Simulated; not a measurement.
# KErSe2, r2SCAN: a self-consistent calculation at fixed positions

Program: an electronic-structure code (development build), plane waves with its own PAW datasets. The cell is a known structure type with other elements put in, at an estimated volume. It was generated, and needn't be a real material.

## Input

Lengths are in Å, energies in eV and positions fractional. Keys for the starting density, mixing and convergence are left out.

```yaml
crystal:
  lattice:
    - [2.097283, 3.632598, 0.0]
    - [-2.097283, 3.632598, 0.0]
    - [0.0, -2.421729, 7.694792]
  atoms:
    - { symbol: K, position: [0.5, 0.5, 0.5] }
    - { symbol: Er, position: [0.0, 0.0, 0.0] }
    - { symbol: Se, position: [0.26353, 0.26353, 0.79059] }
    - { symbol: Se, position: [0.73647, 0.73647, 0.20941] }
kpoints:
  mp_grid: { grid: [5, 5, 3], shift: [0.5, 0.5, 0.0] }
magnetization:
  spin_polarized: false
scf:
  occupations: { method: fermi_dirac }
hamiltonian:
  pseudopotentials: { kind: paw }
  xc: r2scan
basis:
  ecutwfc: 500
```

## Result

- Free energy: -24602.8406 eV per cell, -6150.7101 eV per atom (its zero depends on the PAW datasets)
- Energy extrapolated to zero smearing: -24602.6537 eV per cell
- Valence electrons: 63
- k-points at the start of the run: 38 (the crystal's symmetry wasn't imposed)
- Spin: not polarised

Electrons near each atom are the smooth valence density's integral over a sphere (radii in Å: K 1.40, Er 1.40, Se 1.40). The spheres may overlap, only waves up to 11 Å⁻¹ are summed, and the values aren't ionic charges.

| Atom | Electrons |
|---|---|
| K 1 | 7.83 |
| Er 2 | 19.82 |
| Se 3 | 15.10 |
| Se 4 | 15.10 |

Long-wave Fourier components of the smooth valence density, as its integral over the cell times exp(-iG·r), in electrons:

| h k l | d, Å | Re | Im |
|---|---|---|---|
| 0 0 1 | 7.695 | 19.8 | 0.00 |
| 0 0 2 | 3.847 | 0.59 | 0.00 |
| 0 1 0 | 3.588 | 8.09 | 0.00 |
| 1 0 0 | 3.588 | 8.08 | 0.00 |
| 1 1 -1 | 3.588 | 8.09 | 0.00 |
| 0 1 -1 | 3.465 | -2.16 | 0.00 |
| 1 0 -1 | 3.465 | -2.15 | 0.00 |
| 1 1 0 | 3.465 | -2.16 | 0.00 |
| 0 1 1 | 3.074 | 40.8 | 0.00 |
| 1 0 1 | 3.074 | 40.9 | 0.00 |
| 1 1 -2 | 3.074 | 40.8 | 0.00 |
| 0 1 -2 | 2.855 | 0.47 | 0.00 |
| 1 0 -2 | 2.855 | 0.47 | 0.00 |
| 1 1 1 | 2.855 | 0.47 | 0.00 |

This state isn't known to be the ground state.
